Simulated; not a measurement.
# I4S4O2, a composed functional: a self-consistent calculation at fixed positions

Program: an electronic-structure code (development build), plane waves with its own PAW datasets. The cell is a known structure type with other elements put in, at an estimated volume, with no exact symmetry. It was generated, and needn't be a real material.

## Input

Lengths are in Å, energies in eV and positions fractional. Keys for the starting density, mixing and convergence are left out.

```yaml
crystal:
  lattice:
    - [-0.06297755, 0.00248207, 6.02760389]
    - [6.88033783, 0.05219099, -0.07209595]
    - [3.51726631, 6.11885038, -3.04736684]
  atoms:
    - { symbol: I, position: [0.845481, 0.290731, 0.713496] }
    - { symbol: I, position: [0.138377, 0.665008, 0.331502] }
    - { symbol: I, position: [0.631976, 0.008522, 0.297276] }
    - { symbol: I, position: [0.347558, 0.984068, 0.7024] }
    - { symbol: S, position: [0.61338, 0.568406, 0.159858] }
    - { symbol: S, position: [0.438868, 0.406627, 0.830388] }
    - { symbol: S, position: [0.923246, 0.765506, 0.805993] }
    - { symbol: S, position: [0.082647, 0.249726, 0.174588] }
    - { symbol: O, position: [0.28, 0.509474, 0.006402] }
    - { symbol: O, position: [0.741478, 0.513172, 0.006004] }
kpoints:
  mp_grid: { grid: [4, 3, 3], shift: [0.5, 0.0, 0.5] }
magnetization:
  spin_polarized: false
scf:
  occupations: { method: fermi_dirac }
  lower_state_search: "off"
hamiltonian:
  pseudopotentials: { kind: paw }
  xc: { exchange: { rpw86: 0.53, slater: 0.47 }, correlation: pbesol }
basis:
  ecutwfc: 420
```

## Result

- Free energy: -34464.7488 eV per cell, -3446.4749 eV per atom (its zero depends on the PAW datasets)
- Energy extrapolated to zero smearing: -34464.6038 eV per cell
- Valence electrons: 104
- k-points at the start of the run: 18
- Spin: not polarised

Electrons near each atom are the smooth valence density's integral over a sphere (radii in Å: I 1.40, S 1.32, O 0.95). The spheres may overlap, only waves up to 11 Å⁻¹ are summed, and the values aren't ionic charges.

| Atom | Electrons |
|---|---|
| I 1 | 14.88 |
| I 2 | 14.91 |
| I 3 | 14.88 |
| I 4 | 14.89 |
| S 5 | 5.17 |
| S 6 | 4.83 |
| S 7 | 4.80 |
| S 8 | 4.79 |
| O 9 | 5.35 |
| O 10 | 5.46 |

Long-wave Fourier components of the smooth valence density, as its integral over the cell times exp(-iG·r), in electrons:

| h k l | d, Å | Re | Im |
|---|---|---|---|
| 0 0 1 | 6.093 | 0.58 | 1.45 |
| 0 1 1 | 6.029 | -1.19 | 0.70 |
| 0 1 0 | 5.952 | -0.75 | -0.75 |
| 1 0 0 | 5.404 | -1.44 | 0.86 |
| 1 0 -1 | 5.400 | -3.22 | 2.81 |
| 1 -1 -1 | 4.581 | 3.32 | -0.67 |
| 1 1 0 | 4.487 | -0.33 | 1.03 |
| 1 -1 -2 | 3.678 | 27.3 | 4.91 |
| 1 -1 0 | 3.645 | -27.4 | -0.11 |
| 1 1 1 | 3.631 | 27.9 | 2.74 |
| 1 1 -1 | 3.595 | -24.4 | -9.97 |
| 0 1 2 | 3.521 | -34.1 | 2.40 |
| 0 1 -1 | 3.475 | -29.1 | -5.14 |
| 0 2 1 | 3.439 | -15.3 | -3.70 |

This state isn't known to be the ground state.
